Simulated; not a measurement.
# Si4Ta4Rh4, r2SCAN: a self-consistent calculation at fixed positions

Program: an electronic-structure code (development build), plane waves with its own PAW datasets. The cell is disordered. It was generated, and needn't be a real material.

## Input

Lengths are in Å, energies in eV and positions fractional. Keys for the starting density, mixing and convergence are left out.

```yaml
crystal:
  lattice:
    - [5.905864, 0.588713, 0.362797]
    - [0.016864, 5.21568, -0.952353]
    - [0.417537, -0.283448, 5.937782]
  atoms:
    - { symbol: Si, position: [0.843161, 0.458239, 0.620437] }
    - { symbol: Si, position: [0.278299, 0.225382, 0.109019] }
    - { symbol: Si, position: [0.224804, 0.636034, 0.151762] }
    - { symbol: Si, position: [0.532103, 0.255396, 0.331863] }
    - { symbol: Ta, position: [0.504076, 0.27221, 0.751282] }
    - { symbol: Ta, position: [0.492481, 0.806998, 0.888286] }
    - { symbol: Ta, position: [0.877181, 0.411853, 0.162266] }
    - { symbol: Ta, position: [0.168385, 0.119222, 0.482801] }
    - { symbol: Rh, position: [0.052478, 0.948497, 0.900485] }
    - { symbol: Rh, position: [0.82245, 0.874259, 0.576616] }
    - { symbol: Rh, position: [0.229074, 0.615977, 0.543419] }
    - { symbol: Rh, position: [0.534293, 0.783777, 0.316206] }
kpoints:
  mp_grid: { grid: [3, 4, 3], shift: [0.5, 0.0, 0.5] }
magnetization:
  spin_polarized: false
scf:
  occupations: { method: fermi_dirac }
  lower_state_search: "off"
hamiltonian:
  pseudopotentials: { kind: paw }
  xc: r2scan
basis:
  ecutwfc: 500
```

## Result

- Free energy: -67991.2860 eV per cell, -5665.9405 eV per atom (its zero depends on the PAW datasets)
- Energy extrapolated to zero smearing: -67991.1520 eV per cell
- Valence electrons: 136
- k-points at the start of the run: 19
- Spin: not polarised

Electrons near each atom are the smooth valence density's integral over a sphere (radii in Å: Si 1.40, Ta 1.40, Rh 1.40). The spheres may overlap, only waves up to 11 Å⁻¹ are summed, and the values aren't ionic charges.

| Atom | Electrons |
|---|---|
| Si 1 | 4.02 |
| Si 2 | 4.78 |
| Si 3 | 4.30 |
| Si 4 | 4.21 |
| Ta 5 | 11.63 |
| Ta 6 | 11.51 |
| Ta 7 | 11.38 |
| Ta 8 | 11.63 |
| Rh 9 | 16.59 |
| Rh 10 | 16.84 |
| Rh 11 | 16.86 |
| Rh 12 | 16.85 |

Long-wave Fourier components of the smooth valence density, as the integral over the cell of the density times exp(-iG·r), in electrons:

| h k l | d, Å | Re | Im |
|---|---|---|---|
| 1 0 0 | 5.855 | -1.72 | -7.88 |
| 0 0 1 | 5.740 | -17.9 | 8.62 |
| 0 1 0 | 5.127 | 13.1 | 21.7 |
| 1 0 1 | 4.447 | 4.45 | 8.03 |
| 0 1 -1 | 4.381 | 3.38 | -20.9 |
| 1 1 0 | 4.114 | 4.35 | -3.88 |
| 1 0 -1 | 3.821 | -2.98 | -0.55 |
| 1 -1 0 | 3.643 | 8.45 | 9.62 |
| 1 -1 1 | 3.525 | 6.86 | -0.72 |
| 1 1 -1 | 3.490 | 32.0 | -28.9 |
| 0 1 1 | 3.436 | 3.40 | 3.39 |
| 1 1 1 | 3.214 | -16.3 | -3.31 |
| 2 0 0 | 2.928 | 9.43 | -3.43 |
| 0 0 2 | 2.870 | 8.37 | 3.45 |

This state isn't known to be the ground state.
